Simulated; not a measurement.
# Ti4Se7Li4, PBE: a self-consistent calculation at fixed positions

Program: an electronic-structure code (development build), plane waves with its own PAW datasets. The cell is a crystal's, with a point defect. It was generated, and needn't be a real material.

## Input

Lengths are in Å, energies in eV and positions fractional. Keys for the starting density, mixing and convergence are left out.

```yaml
crystal:
  lattice:
    - [3.623414, 6.250627, 0.021375]
    - [-3.622927, 6.250346, 0.06009]
    - [-0.03463, 0.04207, 6.458005]
  atoms:
    - { symbol: Ti, position: [0.011551, 0.983126, 0.988166] }
    - { symbol: Ti, position: [0.013859, 0.502622, 0.999405] }
    - { symbol: Ti, position: [0.487139, 0.02404, 0.012597] }
    - { symbol: Ti, position: [0.488212, 0.499333, 0.990947] }
    - { symbol: Se, position: [0.179129, 0.128682, 0.268508] }
    - { symbol: Se, position: [0.169361, 0.671265, 0.225409] }
    - { symbol: Se, position: [0.643095, 0.693169, 0.261552] }
    - { symbol: Se, position: [0.302631, 0.374701, 0.748722] }
    - { symbol: Se, position: [0.324246, 0.856033, 0.742148] }
    - { symbol: Se, position: [0.828597, 0.333326, 0.810993] }
    - { symbol: Se, position: [0.78653, 0.86683, 0.771395] }
    - { symbol: Li, position: [0.988214, 0.008187, 0.482256] }
    - { symbol: Li, position: [0.958919, 0.533757, 0.508245] }
    - { symbol: Li, position: [0.49486, 0.002298, 0.492349] }
    - { symbol: Li, position: [0.51076, 0.51144, 0.526992] }
kpoints:
  mp_grid: { grid: [3, 3, 3], shift: [0.5, 0.0, 0.5] }
magnetization:
  spin_polarized: false
scf:
  occupations: { method: fermi_dirac }
  lower_state_search: "off"
hamiltonian:
  pseudopotentials: { kind: paw }
  xc: pbe
basis:
  ecutwfc: 420
```

## Result

- Free energy: -49116.0268 eV per cell, -3274.4018 eV per atom (its zero depends on the PAW datasets)
- Energy extrapolated to zero smearing: -49115.8316 eV per cell
- Valence electrons: 172
- k-points at the start of the run: 14
- Spin: not polarised

Electrons near each atom are the smooth valence density's integral over a sphere (radii in Å: Ti 1.40, Se 1.40, Li 1.40). The spheres may overlap, only waves up to 11 Å⁻¹ are summed, and the values aren't ionic charges.

| Atom | Electrons |
|---|---|
| Ti 1 | 10.97 |
| Ti 2 | 10.87 |
| Ti 3 | 10.83 |
| Ti 4 | 10.87 |
| Se 5 | 15.13 |
| Se 6 | 15.24 |
| Se 7 | 15.13 |
| Se 8 | 15.21 |
| Se 9 | 15.14 |
| Se 10 | 15.28 |
| Se 11 | 15.20 |
| Li 12 | 2.70 |
| Li 13 | 2.68 |
| Li 14 | 2.90 |
| Li 15 | 2.74 |

Long-wave Fourier components of the smooth valence density, as the integral over the cell of the density times exp(-iG·r), in electrons:

| h k l | d, Å | Re | Im |
|---|---|---|---|
| 0 0 1 | 6.457 | 37.9 | 14.4 |
| 1 0 0 | 6.269 | 3.09 | -16.6 |
| 0 1 0 | 6.268 | -0.85 | 15.4 |
| 1 1 0 | 6.250 | -5.71 | -11.8 |
| 0 1 1 | 4.534 | 10.5 | -0.49 |
| 1 1 1 | 4.521 | -9.15 | 10.2 |
| 1 0 -1 | 4.504 | 16.4 | 6.71 |
| 1 0 1 | 4.492 | -8.19 | -2.77 |
| 0 1 -1 | 4.463 | -17.6 | -4.04 |
| 1 1 -1 | 4.462 | 16.5 | -0.39 |
| 1 -1 0 | 3.623 | 8.76 | 5.28 |
| 2 1 0 | 3.612 | 13.2 | -1.93 |
| 1 2 0 | 3.612 | -12.0 | -10.2 |
| 0 0 2 | 3.229 | -37.7 | 11.2 |

This state isn't known to be the ground state.
